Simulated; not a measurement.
# Au2Ag2Te8, r2SCAN with spin-orbit coupling: a self-consistent calculation at fixed positions

Program: an electronic-structure code (development build), plane waves with its own PAW datasets. The cell matches entry 9000026 of the Crystallography Open Database, at 0.996 times its volume per atom.

## Input

Lengths are in Å, energies in eV and positions fractional. Keys for the starting density, mixing and convergence are left out.

```yaml
crystal:
  lattice:
    - [-3.070163, 0.0, 8.268485]
    - [0.0, 4.474553, 0.0]
    - [-8.929131, 0.0, 0.0]
  atoms:
    - { symbol: Au, position: [0.0, 0.0, 0.0] }
    - { symbol: Au, position: [0.5, 0.0, 0.5] }
    - { symbol: Ag, position: [0.25, 0.433, 0.25] }
    - { symbol: Ag, position: [0.75, 0.567, 0.75] }
    - { symbol: Te, position: [0.999, 0.031, 0.701] }
    - { symbol: Te, position: [0.501, 0.031, 0.799] }
    - { symbol: Te, position: [0.001, 0.969, 0.299] }
    - { symbol: Te, position: [0.499, 0.969, 0.201] }
    - { symbol: Te, position: [0.235, 0.425, 0.958] }
    - { symbol: Te, position: [0.265, 0.425, 0.542] }
    - { symbol: Te, position: [0.765, 0.575, 0.042] }
    - { symbol: Te, position: [0.735, 0.575, 0.458] }
kpoints:
  mp_grid: { grid: [2, 4, 2], shift: [0.0, 0.0, 0.0] }
magnetization:
  noncollinear: true
  spin_orbit: true
scf:
  occupations: { method: fermi_dirac }
hamiltonian:
  pseudopotentials: { kind: paw_fr }
  xc: r2scan
basis:
  ecutwfc: 500
```

## Result

- Free energy: -97337.7154 eV per cell, -8111.4763 eV per atom (its zero depends on the PAW datasets)
- Energy extrapolated to zero smearing: -97337.6685 eV per cell
- Valence electrons: 204
- k-points at the start of the run: 12
- Spin: spinor wavefunctions, with every site's spin moment under 0.01 μB

Electrons near each atom are the smooth valence density's integral over a sphere (radii in Å: Au 1.40, Ag 1.40, Te 1.40). The spheres may overlap, only waves up to 11 Å⁻¹ are summed, and the values aren't ionic charges.

| Atom | Electrons |
|---|---|
| Au 1 | 17.91 |
| Au 2 | 17.91 |
| Ag 3 | 18.12 |
| Ag 4 | 18.12 |
| Te 5 | 14.06 |
| Te 6 | 14.06 |
| Te 7 | 14.06 |
| Te 8 | 14.06 |
| Te 9 | 14.07 |
| Te 10 | 14.07 |
| Te 11 | 14.07 |
| Te 12 | 14.07 |

Long-wave Fourier components of the smooth valence density, as its integral over the cell times exp(-iG·r), in electrons:

| h k l | d, Å | Re | Im |
|---|---|---|---|
| 1 0 1 | 7.285 | 1.95 | 0.00 |
| 1 0 -1 | 5.066 | 40.0 | 0.00 |
| 0 1 0 | 4.475 | 6.10 | 0.00 |
| 0 0 2 | 4.185 | 0.93 | 0.00 |
| 2 0 0 | 4.134 | -0.39 | 0.00 |
| 0 1 1 | 3.946 | 1.66 | 0.00 |
| 0 1 -1 | 3.946 | -1.66 | 0.00 |
| 1 1 0 | 3.935 | -32.4 | 0.00 |
| 1 -1 0 | 3.935 | 32.4 | 0.00 |
| 1 1 1 | 3.813 | 26.9 | 0.00 |
| 1 -1 1 | 3.813 | 26.9 | 0.00 |
| 2 0 2 | 3.643 | -12.2 | 0.00 |
| 1 1 -1 | 3.354 | -4.97 | 0.00 |
| 1 -1 -1 | 3.354 | -4.97 | 0.00 |

This state isn't known to be the ground state.
